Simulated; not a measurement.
# Pb2Pd2O4B4Ir4Eu2, PBE: a self-consistent calculation at fixed positions

Program: an electronic-structure code (development build), plane waves with its own PAW datasets. The cell is a stack of two films. It was generated, and needn't be a real material.

## Input

Lengths are in Å, energies in eV and positions fractional. Keys for the starting density, mixing and convergence are left out.

```yaml
crystal:
  lattice:
    - [5.562983, -0.108023, 0.15234]
    - [1.451378, 5.904748, 0.083075]
    - [0.217773, 0.057017, 8.325493]
  atoms:
    - { symbol: Pb, position: [0.87649, 0.72286, 0.12848] }
    - { symbol: Pb, position: [0.412719, 0.240729, 0.066736] }
    - { symbol: Pd, position: [0.341874, 0.76766, 0.327801] }
    - { symbol: Pd, position: [0.8124, 0.261223, 0.319324] }
    - { symbol: O, position: [0.489639, 0.80351, 0.125329] }
    - { symbol: O, position: [0.470973, 0.421419, 0.321961] }
    - { symbol: O, position: [0.786004, 0.117733, 0.133477] }
    - { symbol: O, position: [0.198809, 0.074806, 0.334372] }
    - { symbol: B, position: [0.030168, 0.448354, 0.880081] }
    - { symbol: B, position: [0.500903, 0.591907, 0.6581] }
    - { symbol: B, position: [0.114898, 0.148012, 0.510495] }
    - { symbol: B, position: [0.653531, 0.01261, 0.747864] }
    - { symbol: Ir, position: [0.835712, 0.285437, 0.721212] }
    - { symbol: Ir, position: [0.745741, 0.683029, 0.859751] }
    - { symbol: Ir, position: [0.368905, 0.279404, 0.709415] }
    - { symbol: Ir, position: [0.497991, 0.896169, 0.581235] }
    - { symbol: Eu, position: [0.988808, 0.716986, 0.528724] }
    - { symbol: Eu, position: [0.149653, 0.91607, 0.936993] }
kpoints:
  mp_grid: { grid: [4, 3, 2], shift: [0.0, 0.5, 0.0] }
magnetization:
  spin_polarized: false
scf:
  occupations: { method: fermi_dirac }
  lower_state_search: "off"
hamiltonian:
  pseudopotentials: { kind: paw }
  xc: pbe
basis:
  ecutwfc: 420
```

## Result

- Free energy: -105904.6817 eV per cell, -5883.5934 eV per atom (its zero depends on the PAW datasets)
- Energy extrapolated to zero smearing: -105903.8002 eV per cell
- Valence electrons: 202
- k-points at the start of the run: 14
- Spin: not polarised

Electrons near each atom are the smooth valence density's integral over a sphere (radii in Å: Pb 1.40, Pd 1.40, O 0.95, B 1.15, Ir 1.40, Eu 1.40). The spheres may overlap, only waves up to 11 Å⁻¹ are summed, and the values aren't ionic charges.

| Atom | Electrons |
|---|---|
| Pb 1 | 12.46 |
| Pb 2 | 12.02 |
| Pd 3 | 18.10 |
| Pd 4 | 17.73 |
| O 5 | 5.72 |
| O 6 | 5.58 |
| O 7 | 5.74 |
| O 8 | 5.75 |
| B 9 | 3.10 |
| B 10 | 2.97 |
| B 11 | 2.92 |
| B 12 | 3.53 |
| Ir 13 | 16.16 |
| Ir 14 | 16.52 |
| Ir 15 | 16.23 |
| Ir 16 | 16.58 |
| Eu 17 | 14.89 |
| Eu 18 | 14.91 |

Long-wave Fourier components of the smooth valence density, as its integral over the cell times exp(-iG·r), in electrons:

| h k l | d, Å | Re | Im |
|---|---|---|---|
| 0 0 1 | 8.316 | -5.95 | 3.34 |
| 0 1 0 | 5.931 | 13.9 | 9.23 |
| 1 0 0 | 5.423 | -6.75 | 7.94 |
| 0 1 1 | 4.864 | 8.79 | -3.76 |
| 0 1 -1 | 4.795 | -4.57 | 5.45 |
| 1 0 1 | 4.647 | -1.63 | 7.30 |
| 1 1 0 | 4.527 | 2.36 | -12.1 |
| 1 0 -1 | 4.444 | 11.7 | 4.57 |
| 0 0 2 | 4.158 | -16.7 | -1.05 |
| 1 1 1 | 4.066 | -10.3 | -21.0 |
| 1 1 -1 | 3.891 | -4.22 | 32.7 |
| 1 -1 0 | 3.626 | -10.8 | -20.0 |
| 0 1 2 | 3.429 | 8.04 | 24.9 |
| 0 1 -2 | 3.381 | 20.0 | 37.6 |

This state isn't known to be the ground state.
